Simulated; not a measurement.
# La2Pd2K2Si6, r2SCAN: a self-consistent calculation at fixed positions

Program: an electronic-structure code (development build), plane waves with its own PAW datasets. The cell is a known structure type with other elements put in, at an estimated volume. It was generated, and needn't be a real material.

## Input

Lengths are in Å, energies in eV and positions fractional. Keys for the starting density, mixing and convergence are left out.

```yaml
crystal:
  lattice:
    - [0.0, 4.192411, 0.0]
    - [7.062698, -2.096206, 0.0]
    - [2.111896, 0.0, -7.541605]
  atoms:
    - { symbol: La, position: [0.65026, 0.30052, 0.91728] }
    - { symbol: La, position: [0.34974, 0.69948, 0.08272] }
    - { symbol: Pd, position: [0.00608, 0.01216, 0.22541] }
    - { symbol: Pd, position: [0.99392, 0.98784, 0.77459] }
    - { symbol: K, position: [0.35744, 0.71488, 0.5652] }
    - { symbol: K, position: [0.64256, 0.28512, 0.4348] }
    - { symbol: Si, position: [0.8345, 0.669, 0.8642] }
    - { symbol: Si, position: [0.1655, 0.331, 0.1358] }
    - { symbol: Si, position: [0.4941, 0.9882, 0.797] }
    - { symbol: Si, position: [0.5059, 0.0118, 0.203] }
    - { symbol: Si, position: [0.151, 0.302, 0.7138] }
    - { symbol: Si, position: [0.849, 0.698, 0.2862] }
kpoints:
  mp_grid: { grid: [5, 3, 3], shift: [0.0, 0.5, 0.5] }
magnetization:
  spin_polarized: false
scf:
  occupations: { method: fermi_dirac }
  lower_state_search: "off"
hamiltonian:
  pseudopotentials: { kind: paw }
  xc: r2scan
basis:
  ecutwfc: 500
```

## Result

- Free energy: -33409.9960 eV per cell, -2784.1663 eV per atom (its zero depends on the PAW datasets)
- Energy extrapolated to zero smearing: -33409.9154 eV per cell
- Valence electrons: 100
- k-points at the start of the run: 23
- Spin: not polarised

Electrons near each atom are the smooth valence density's integral over a sphere (radii in Å: La 1.40, Pd 1.40, K 1.40, Si 1.40). The spheres may overlap, only waves up to 11 Å⁻¹ are summed, and the values aren't ionic charges.

| Atom | Electrons |
|---|---|
| La 1 | 8.88 |
| La 2 | 8.88 |
| Pd 3 | 18.27 |
| Pd 4 | 18.27 |
| K 5 | 8.03 |
| K 6 | 8.03 |
| Si 7 | 3.80 |
| Si 8 | 3.80 |
| Si 9 | 4.37 |
| Si 10 | 4.37 |
| Si 11 | 3.76 |
| Si 12 | 3.76 |

Long-wave Fourier components of the smooth valence density, as its integral over the cell times exp(-iG·r), in electrons:

| h k l | d, Å | Re | Im |
|---|---|---|---|
| 0 0 1 | 7.542 | 11.3 | 0.00 |
| 0 1 0 | 6.801 | 24.9 | 0.00 |
| 0 1 1 | 5.904 | 4.35 | 0.00 |
| 0 1 -1 | 4.485 | 3.64 | 0.00 |
| 1 0 0 | 4.006 | 13.3 | 0.00 |
| 1 -1 0 | 4.006 | 13.3 | 0.00 |
| 0 0 2 | 3.771 | -18.3 | 0.00 |
| 0 1 2 | 3.755 | -18.3 | 0.00 |
| 1 -1 -1 | 3.661 | 3.83 | 0.00 |
| 1 0 1 | 3.661 | 3.83 | 0.00 |
| 0 2 1 | 3.470 | 1.39 | 0.00 |
| 1 -1 1 | 3.427 | 5.88 | 0.00 |
| 1 0 -1 | 3.427 | 5.87 | 0.00 |
| 0 2 0 | 3.401 | 6.32 | 0.00 |

This state isn't known to be the ground state.
